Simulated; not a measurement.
# ZnNd, r2SCAN: a self-consistent calculation at fixed positions

Program: an electronic-structure code (development build), plane waves with its own PAW datasets. The cell is a known structure type with other elements put in, then strained and with its atoms displaced. It was generated, and needn't be a real material.

## Input

Lengths are in Å, energies in eV and positions fractional. Keys for the starting density, mixing and convergence are left out.

```yaml
crystal:
  lattice:
    - [3.766123, -0.049567, 0.000305]
    - [-0.049567, 3.71504, -0.019757]
    - [0.000305, -0.019757, 3.753367]
  atoms:
    - { symbol: Zn, position: [0.997593, 0.946403, 0.044216] }
    - { symbol: Nd, position: [0.535769, 0.556051, 0.498751] }
kpoints:
  mp_grid: { grid: [5, 5, 5], shift: [0.0, 0.5, 0.0] }
magnetization:
  spin_polarized: false
scf:
  occupations: { method: fermi_dirac }
  lower_state_search: standard
hamiltonian:
  pseudopotentials: { kind: paw }
  xc: r2scan
basis:
  ecutwfc: 500
```

## Result

- Free energy: -10668.3770 eV per cell, -5334.1885 eV per atom (its zero depends on the PAW datasets)
- Energy extrapolated to zero smearing: -10668.2011 eV per cell
- Valence electrons: 26
- k-points at the start of the run: 63
- Spin: not polarised

Electrons near each atom are the smooth valence density's integral over a sphere (radii in Å: Zn 1.40, Nd 1.40). The spheres may overlap, only waves up to 11 Å⁻¹ are summed, and the values aren't ionic charges.

| Atom | Electrons |
|---|---|
| Zn 1 | 11.25 |
| Nd 2 | 11.52 |

Long-wave Fourier components of the smooth valence density, as its integral over the cell times exp(-iG·r), in electrons:

| h k l | d, Å | Re | Im |
|---|---|---|---|
| 1 0 0 | 3.765 | 1.40 | 2.02 |
| 0 0 1 | 3.753 | 0.84 | -2.69 |
| 0 1 0 | 3.714 | 1.22 | 5.99 |
| 1 -1 0 | 2.680 | 13.0 | -1.79 |
| 1 0 -1 | 2.658 | 12.9 | 1.01 |
| 1 0 1 | 2.658 | 13.0 | -3.21 |
| 0 1 -1 | 2.654 | 11.5 | 2.59 |
| 0 1 1 | 2.626 | 12.9 | -1.36 |
| 1 1 0 | 2.610 | 11.7 | -0.24 |
| 1 -1 1 | 2.189 | 1.58 | -4.38 |
| 1 -1 -1 | 2.173 | 2.79 | -0.77 |
| 1 1 -1 | 2.150 | 2.12 | 6.11 |
| 1 1 1 | 2.135 | 3.40 | 2.57 |
| 2 0 0 | 1.883 | 8.47 | -0.99 |

This state isn't known to be the ground state.
